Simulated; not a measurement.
# Cs2Te2P2F2, ωPBEh: a self-consistent calculation at fixed positions

Program: an electronic-structure code (development build), plane waves with its own PAW datasets. The cell is a known structure type with other elements put in, then strained and with its atoms displaced. It was generated, and needn't be a real material.

## Input

Lengths are in Å, energies in eV and positions fractional. Keys for the starting density, mixing and convergence are left out.

```yaml
crystal:
  lattice:
    - [4.507477, -0.002223, 0.038476]
    - [-0.002223, 4.469458, 0.002776]
    - [0.087497, 0.006312, 10.180928]
  atoms:
    - { symbol: Cs, position: [0.281377, 0.212964, 0.349491] }
    - { symbol: Cs, position: [0.783933, 0.724148, 0.662398] }
    - { symbol: Te, position: [0.237348, 0.695758, 0.986025] }
    - { symbol: Te, position: [0.705655, 0.282605, 0.988002] }
    - { symbol: P, position: [0.766721, 0.779805, 0.131164] }
    - { symbol: P, position: [0.208773, 0.270177, 0.874856] }
    - { symbol: F, position: [0.229781, 0.811563, 0.500932] }
    - { symbol: F, position: [0.736013, 0.279356, 0.503071] }
kpoints:
  mp_grid: { grid: [3, 3, 1], shift: [0, 0, 0] }
magnetization:
  spin_polarized: false
scf:
  occupations: { method: fermi_dirac }
hamiltonian:
  pseudopotentials: { kind: paw }
  xc: wpbeh
basis:
  ecutwfc: 420
```

## Result

The hybrid ran on the mesh above. Its free energy and density were then corrected to a 4×4×2 mesh, by adding the change that a PBE run showed between the two meshes.

- Free energy: -28433.4501 eV per cell, -3554.1813 eV per atom (its zero depends on the PAW datasets)
- Valence electrons: 74
- k-points at the start of the run: 5
- Spin: not polarised

Electrons near each atom are the smooth valence density's integral over a sphere (radii in Å: Cs 1.40, Te 1.40, P 1.39, F 0.96). The spheres may overlap, only waves up to 11 Å⁻¹ are summed, and the values aren't ionic charges.

| Atom | Electrons |
|---|---|
| Cs 1 | 6.73 |
| Cs 2 | 6.71 |
| Te 3 | 14.42 |
| Te 4 | 14.28 |
| P 5 | 4.30 |
| P 6 | 4.83 |
| F 7 | 6.74 |
| F 8 | 6.72 |

Long-wave Fourier components of the smooth valence density, as its integral over the cell times exp(-iG·r), in electrons:

| h k l | d, Å | Re | Im |
|---|---|---|---|
| 0 0 1 | 10.180 | 13.3 | 2.83 |
| 0 0 2 | 5.090 | 33.9 | 4.24 |
| 1 0 0 | 4.507 | -0.89 | -0.37 |
| 0 1 0 | 4.470 | -4.79 | -0.81 |
| 1 0 1 | 4.147 | -5.67 | 1.64 |
| 1 0 -1 | 4.095 | 2.09 | -1.95 |
| 0 1 1 | 4.094 | -11.6 | -2.61 |
| 0 1 -1 | 4.090 | -3.66 | 2.84 |
| 1 0 2 | 3.403 | 9.61 | -2.22 |
| 0 0 3 | 3.393 | 12.2 | 4.85 |
| 0 1 2 | 3.361 | 6.25 | -1.66 |
| 0 1 -2 | 3.356 | -14.8 | -1.07 |
| 1 0 -2 | 3.346 | -13.2 | 0.34 |
| 1 -1 0 | 3.175 | -18.7 | -8.08 |

This state isn't known to be the ground state.
